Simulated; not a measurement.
# Si2S2Hf2, a composed functional: a self-consistent calculation at fixed positions

Program: an electronic-structure code (development build), plane waves with its own PAW datasets. The cell is strained, with displaced atoms. It was generated, and needn't be a real material.

## Input

Lengths are in Å, energies in eV and positions fractional. Keys for the starting density, mixing and convergence are left out.

```yaml
crystal:
  lattice:
    - [3.518393, 0.074018, 0.018354]
    - [0.074018, 3.650643, -0.08763]
    - [0.041713, -0.199158, 7.649693]
  atoms:
    - { symbol: Si, position: [0.979538, 0.972294, 0.982655] }
    - { symbol: Si, position: [0.4803, 0.417623, 0.004918] }
    - { symbol: S, position: [0.981444, 0.440329, 0.618285] }
    - { symbol: S, position: [0.502849, 0.024295, 0.381009] }
    - { symbol: Hf, position: [0.068429, 0.40762, 0.303421] }
    - { symbol: Hf, position: [0.588392, 0.076827, 0.726851] }
kpoints:
  mp_grid: { grid: [3, 3, 2], shift: [0, 0, 0] }
magnetization:
  spin_polarized: false
scf:
  occupations: { method: gaussian, width: 0.0874 }
hamiltonian:
  pseudopotentials: { kind: paw }
  xc: { preset: r2scan0, exx: 0.251 }
basis:
  ecutwfc: 500
```

## Result

The hybrid ran on the mesh above. Its free energy and density were then corrected to a 5×5×3 mesh, by adding the change that an r2SCAN run showed between the two meshes.

- Free energy: -34549.1291 eV per cell, -5758.1882 eV per atom (its zero depends on the PAW datasets)
- Valence electrons: 72
- k-points at the start of the run: 10
- Spin: not polarised

Electrons near each atom are the smooth valence density's integral over a sphere (radii in Å: Si 1.40, S 1.32, Hf 1.40). The spheres may overlap, only waves up to 11 Å⁻¹ are summed, and the values aren't ionic charges.

| Atom | Electrons |
|---|---|
| Si 1 | 3.69 |
| Si 2 | 3.74 |
| S 3 | 5.93 |
| S 4 | 5.88 |
| Hf 5 | 24.32 |
| Hf 6 | 24.49 |

Long-wave Fourier components of the smooth valence density, as the integral over the cell of the density times exp(-iG·r), in electrons:

| h k l | d, Å | Re | Im |
|---|---|---|---|
| 0 0 1 | 7.642 | -12.5 | 1.36 |
| 0 0 2 | 3.821 | -30.4 | 6.99 |
| 0 1 0 | 3.645 | 1.43 | -22.3 |
| 1 0 0 | 3.516 | 1.05 | 2.61 |
| 0 1 -1 | 3.356 | 3.45 | -21.8 |
| 0 1 1 | 3.227 | 2.08 | 31.8 |
| 1 0 1 | 3.209 | -20.2 | -25.8 |
| 1 0 -1 | 3.179 | 13.6 | 27.3 |
| 0 1 -2 | 2.706 | -5.98 | 21.8 |
| 1 0 2 | 2.603 | 8.25 | 5.99 |
| 1 1 0 | 2.585 | -25.9 | 11.1 |
| 0 1 2 | 2.574 | -0.14 | 5.26 |
| 1 0 -2 | 2.572 | -4.96 | -11.5 |
| 0 0 3 | 2.547 | 22.7 | -5.47 |

This state isn't known to be the ground state.
